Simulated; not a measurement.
# Ir4Eu2, r2SCAN: a self-consistent calculation at fixed positions

Program: an electronic-structure code (development build), plane waves with its own PAW datasets. The cell is a known structure type with other elements put in, then strained and with its atoms displaced. It was generated, and needn't be a real material.

## Input

Lengths are in Å, energies in eV and positions fractional. Keys for the starting density, mixing and convergence are left out.

```yaml
crystal:
  lattice:
    - [-0.02901, 3.788117, 3.914745]
    - [4.069849, -0.042839, 3.928574]
    - [4.115853, 3.84795, -0.088843]
  atoms:
    - { symbol: Ir, position: [0.661006, 0.591058, 0.621784] }
    - { symbol: Ir, position: [0.162172, 0.634798, 0.629315] }
    - { symbol: Ir, position: [0.68712, 0.598175, 0.134682] }
    - { symbol: Ir, position: [0.628907, 0.109729, 0.593401] }
    - { symbol: Eu, position: [0.954235, 0.035206, 0.009229] }
    - { symbol: Eu, position: [0.213824, 0.268863, 0.273223] }
kpoints:
  mp_grid: { grid: [4, 4, 4], shift: [0.5, 0.5, 0.5] }
magnetization:
  spin_polarized: false
scf:
  occupations: { method: gaussian, width: 0.0714 }
hamiltonian:
  pseudopotentials: { kind: paw }
  xc: r2scan
basis:
  ecutwfc: 500
```

## Result

- Free energy: -65343.3109 eV per cell, -10890.5518 eV per atom (its zero depends on the PAW datasets)
- Energy extrapolated to zero smearing: -65343.3060 eV per cell
- Valence electrons: 102
- k-points at the start of the run: 32
- Spin: not polarised

Electrons near each atom are the smooth valence density's integral over a sphere (radii in Å: Ir 1.40, Eu 1.40). The spheres may overlap, only waves up to 11 Å⁻¹ are summed, and the values aren't ionic charges.

| Atom | Electrons |
|---|---|
| Ir 1 | 15.94 |
| Ir 2 | 15.86 |
| Ir 3 | 15.93 |
| Ir 4 | 15.87 |
| Eu 5 | 14.71 |
| Eu 6 | 14.76 |

Long-wave Fourier components of the smooth valence density, as its integral over the cell times exp(-iG·r), in electrons:

| h k l | d, Å | Re | Im |
|---|---|---|---|
| 0 0 1 | 4.655 | -10.3 | 3.00 |
| 0 1 0 | 4.587 | -9.82 | 0.96 |
| 1 0 0 | 4.559 | 0.74 | 13.2 |
| 1 1 1 | 4.517 | -7.63 | -1.66 |
| 0 1 1 | 4.107 | -3.31 | -0.38 |
| 1 1 0 | 3.965 | -0.15 | -0.76 |
| 1 0 1 | 3.838 | 7.82 | 0.50 |
| 1 0 -1 | 2.879 | 17.2 | 7.18 |
| 1 2 1 | 2.826 | 17.7 | -13.4 |
| 1 1 2 | 2.810 | 16.6 | 1.86 |
| 1 -1 0 | 2.799 | 13.9 | 1.28 |
| 0 1 -1 | 2.795 | 17.6 | -0.92 |
| 2 1 1 | 2.722 | 16.0 | 7.56 |
| 0 1 2 | 2.474 | 23.9 | 14.8 |

This state isn't known to be the ground state.
